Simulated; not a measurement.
# Ni3Al3Tb3, PBE: a self-consistent calculation at fixed positions

Program: an electronic-structure code (development build), plane waves with its own PAW datasets. The cell matches entry 1522419 of the Crystallography Open Database, at 1.004 times its volume per atom.

## Input

Lengths are in Å, energies in eV and positions fractional. Keys for the starting density, mixing and convergence are left out.

```yaml
crystal:
  lattice:
    - [6.909078, 0.0, 0.0]
    - [-3.454539, 5.983441, 0.0]
    - [0.0, 0.0, 3.980576]
  atoms:
    - { symbol: Ni, position: [0.0, 0.0, 0.5] }
    - { symbol: Al, position: [0.2458, 0.0, 0.0] }
    - { symbol: Al, position: [0.7542, 0.7542, 0.0] }
    - { symbol: Al, position: [0.0, 0.2458, 0.0] }
    - { symbol: Ni, position: [0.3333, 0.6667, 0.0] }
    - { symbol: Ni, position: [0.6667, 0.3333, 0.0] }
    - { symbol: Tb, position: [0.5489, 0.0, 0.5] }
    - { symbol: Tb, position: [0.4511, 0.4511, 0.5] }
    - { symbol: Tb, position: [0.0, 0.5489, 0.5] }
kpoints:
  mp_grid: { grid: [3, 3, 5], shift: [0.0, 0.0, 0.5] }
magnetization:
  spin_polarized: false
scf:
  occupations: { method: fermi_dirac }
  lower_state_search: "off"
hamiltonian:
  pseudopotentials: { kind: paw }
  xc: pbe
basis:
  ecutwfc: 420
```

## Result

- Free energy: -48952.2288 eV per cell, -5439.1365 eV per atom (its zero depends on the PAW datasets)
- Energy extrapolated to zero smearing: -48951.0519 eV per cell
- Valence electrons: 120
- k-points at the start of the run: 12
- Spin: not polarised

Electrons near each atom are the smooth valence density's integral over a sphere (radii in Å: Ni 1.38, Al 1.40, Tb 1.40). The spheres may overlap, only waves up to 11 Å⁻¹ are summed, and the values aren't ionic charges.

| Atom | Electrons |
|---|---|
| Ni 1 | 17.59 |
| Al 2 | 2.19 |
| Al 3 | 2.19 |
| Al 4 | 2.19 |
| Ni 5 | 17.67 |
| Ni 6 | 17.67 |
| Tb 7 | 16.99 |
| Tb 8 | 16.99 |
| Tb 9 | 16.99 |

Long-wave Fourier components of the smooth valence density, as its integral over the cell times exp(-iG·r), in electrons:

| h k l | d, Å | Re | Im |
|---|---|---|---|
| 0 1 0 | 5.983 | -12.7 | 0.00 |
| 1 0 0 | 5.983 | -12.7 | 0.00 |
| 1 -1 0 | 5.983 | -12.7 | 0.00 |
| 0 0 1 | 3.981 | -23.0 | 0.00 |
| 1 1 0 | 3.454 | 28.6 | 13.5 |
| 1 -2 0 | 3.454 | 28.6 | 13.5 |
| 2 -1 0 | 3.454 | 28.6 | -13.5 |
| 0 1 1 | 3.314 | -16.5 | 0.00 |
| 0 1 -1 | 3.314 | -16.5 | 0.00 |
| 1 0 1 | 3.314 | -16.5 | 0.00 |
| 1 0 -1 | 3.314 | -16.5 | 0.00 |
| 1 -1 1 | 3.314 | -16.5 | 0.00 |
| 1 -1 -1 | 3.314 | -16.5 | 0.00 |
| 0 2 0 | 2.992 | 30.1 | 0.00 |

This state isn't known to be the ground state.
